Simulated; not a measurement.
# BrI2NLi6, PBE: a self-consistent calculation at fixed positions

Program: an electronic-structure code (development build), plane waves with its own PAW datasets. The cell is strained, with displaced atoms. It was generated, and needn't be a real material.

## Input

Lengths are in Å, energies in eV and positions fractional. Keys for the starting density, mixing and convergence are left out.

```yaml
crystal:
  lattice:
    - [-0.208698, 4.469283, 4.724381]
    - [4.393826, -0.063093, 4.578776]
    - [4.472787, 4.402638, -0.142054]
  atoms:
    - { symbol: Br, position: [0.990406, 0.985225, 0.992389] }
    - { symbol: I, position: [0.757894, 0.685201, 0.789008] }
    - { symbol: I, position: [0.277838, 0.232057, 0.253838] }
    - { symbol: "N", position: [0.539225, 0.469845, 0.490793] }
    - { symbol: Li, position: [0.694575, 0.272284, 0.715] }
    - { symbol: Li, position: [0.701939, 0.27929, 0.341334] }
    - { symbol: Li, position: [0.303118, 0.728025, 0.343677] }
    - { symbol: Li, position: [0.362254, 0.675423, 0.659474] }
    - { symbol: Li, position: [0.679166, 0.714875, 0.299323] }
    - { symbol: Li, position: [0.307321, 0.309419, 0.678237] }
kpoints:
  mp_grid: { grid: [4, 4, 4], shift: [0.5, 0.5, 0.0] }
magnetization:
  spin_polarized: false
scf:
  occupations: { method: fermi_dirac }
  lower_state_search: "off"
hamiltonian:
  pseudopotentials: { kind: paw }
  xc: pbe
basis:
  ecutwfc: 420
```

## Result

- Free energy: -19428.6417 eV per cell, -1942.8642 eV per atom (its zero depends on the PAW datasets)
- Energy extrapolated to zero smearing: -19428.6417 eV per cell
- Valence electrons: 64
- k-points at the start of the run: 32
- Spin: not polarised

Electrons near each atom are the smooth valence density's integral over a sphere (radii in Å: Br 1.40, I 1.40, N 1.02, Li 1.40). The spheres may overlap, only waves up to 11 Å⁻¹ are summed, and the values aren't ionic charges.

| Atom | Electrons |
|---|---|
| Br 1 | 6.11 |
| I 2 | 15.12 |
| I 3 | 15.13 |
| N 4 | 5.11 |
| Li 5 | 3.54 |
| Li 6 | 4.04 |
| Li 7 | 3.27 |
| Li 8 | 3.60 |
| Li 9 | 3.17 |
| Li 10 | 3.02 |

Long-wave Fourier components of the smooth valence density, as its integral over the cell times exp(-iG·r), in electrons:

| h k l | d, Å | Re | Im |
|---|---|---|---|
| 1 0 0 | 5.439 | -6.92 | 2.17 |
| 0 0 1 | 5.330 | -2.61 | -0.21 |
| 0 1 0 | 5.221 | -7.08 | -1.60 |
| 1 1 1 | 5.121 | -2.86 | 1.64 |
| 1 1 0 | 4.716 | -11.0 | -3.55 |
| 0 1 1 | 4.530 | -11.0 | -2.70 |
| 1 0 1 | 4.466 | -10.6 | 6.27 |
| 1 0 -1 | 3.373 | 28.8 | 0.48 |
| 0 1 -1 | 3.244 | 24.2 | 9.12 |
| 2 1 1 | 3.242 | 27.0 | -3.05 |
| 1 -1 0 | 3.227 | 24.9 | -8.31 |
| 1 2 1 | 3.170 | 24.2 | 6.54 |
| 1 1 2 | 3.135 | 27.6 | -0.30 |
| 2 1 0 | 2.876 | 3.49 | 2.41 |

This state isn't known to be the ground state.
